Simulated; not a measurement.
# PrBRh3, r2SCAN: a self-consistent calculation at fixed positions

Program: an electronic-structure code (development build), plane waves with its own PAW datasets. The cell is strained, with displaced atoms. It was generated, and needn't be a real material.

## Input

Lengths are in Å, energies in eV and positions fractional. Keys for the starting density, mixing and convergence are left out.

```yaml
crystal:
  lattice:
    - [4.143206, -0.050922, 0.04564]
    - [-0.050922, 4.11222, 0.000232]
    - [0.04564, 0.000232, 4.091914]
  atoms:
    - { symbol: Pr, position: [0.022219, 0.005626, 0.002729] }
    - { symbol: B, position: [0.499207, 0.49772, 0.532428] }
    - { symbol: Rh, position: [0.983879, 0.480741, 0.462145] }
    - { symbol: Rh, position: [0.495567, 0.976675, 0.522123] }
    - { symbol: Rh, position: [0.482119, 0.480956, 0.01173] }
kpoints:
  mp_grid: { grid: [4, 5, 5], shift: [0.5, 0.0, 0.5] }
magnetization:
  spin_polarized: false
scf:
  occupations: { method: fermi_dirac, width: 0.0814 }
  lower_state_search: standard
hamiltonian:
  pseudopotentials: { kind: paw }
  xc: r2scan
basis:
  ecutwfc: 500
```

## Result

- Free energy: -26353.2238 eV per cell, -5270.6448 eV per atom (its zero depends on the PAW datasets)
- Energy extrapolated to zero smearing: -26353.1124 eV per cell
- Valence electrons: 67
- k-points at the start of the run: 50
- Spin: not polarised

Electrons near each atom are the smooth valence density's integral over a sphere (radii in Å: Pr 1.40, B 1.15, Rh 1.40). The spheres may overlap, only waves up to 11 Å⁻¹ are summed, and the values aren't ionic charges.

| Atom | Electrons |
|---|---|
| Pr 1 | 10.67 |
| B 2 | 3.63 |
| Rh 3 | 16.68 |
| Rh 4 | 16.70 |
| Rh 5 | 16.74 |

Long-wave Fourier components of the smooth valence density, as the integral over the cell of the density times exp(-iG·r), in electrons:

| h k l | d, Å | Re | Im |
|---|---|---|---|
| 1 0 0 | 4.141 | -7.19 | -1.66 |
| 0 1 0 | 4.111 | -7.08 | -1.56 |
| 0 0 1 | 4.091 | -6.61 | -1.98 |
| 1 -1 0 | 2.954 | -3.83 | 0.82 |
| 1 0 1 | 2.943 | -3.43 | -6.29 |
| 0 1 1 | 2.901 | -4.59 | 2.54 |
| 0 1 -1 | 2.899 | -3.38 | -6.00 |
| 1 1 0 | 2.882 | -3.87 | -2.65 |
| 1 0 -1 | 2.879 | -3.86 | 0.86 |
| 1 -1 1 | 2.413 | 28.2 | -1.28 |
| 1 -1 -1 | 2.378 | 27.9 | -1.93 |
| 1 1 1 | 2.374 | 27.1 | 4.91 |
| 1 1 -1 | 2.339 | 26.7 | 4.22 |
| 2 0 0 | 2.071 | 23.8 | 2.67 |

This state isn't known to be the ground state. Spin polarisation was switched off, and a magnetic state may lie much lower.
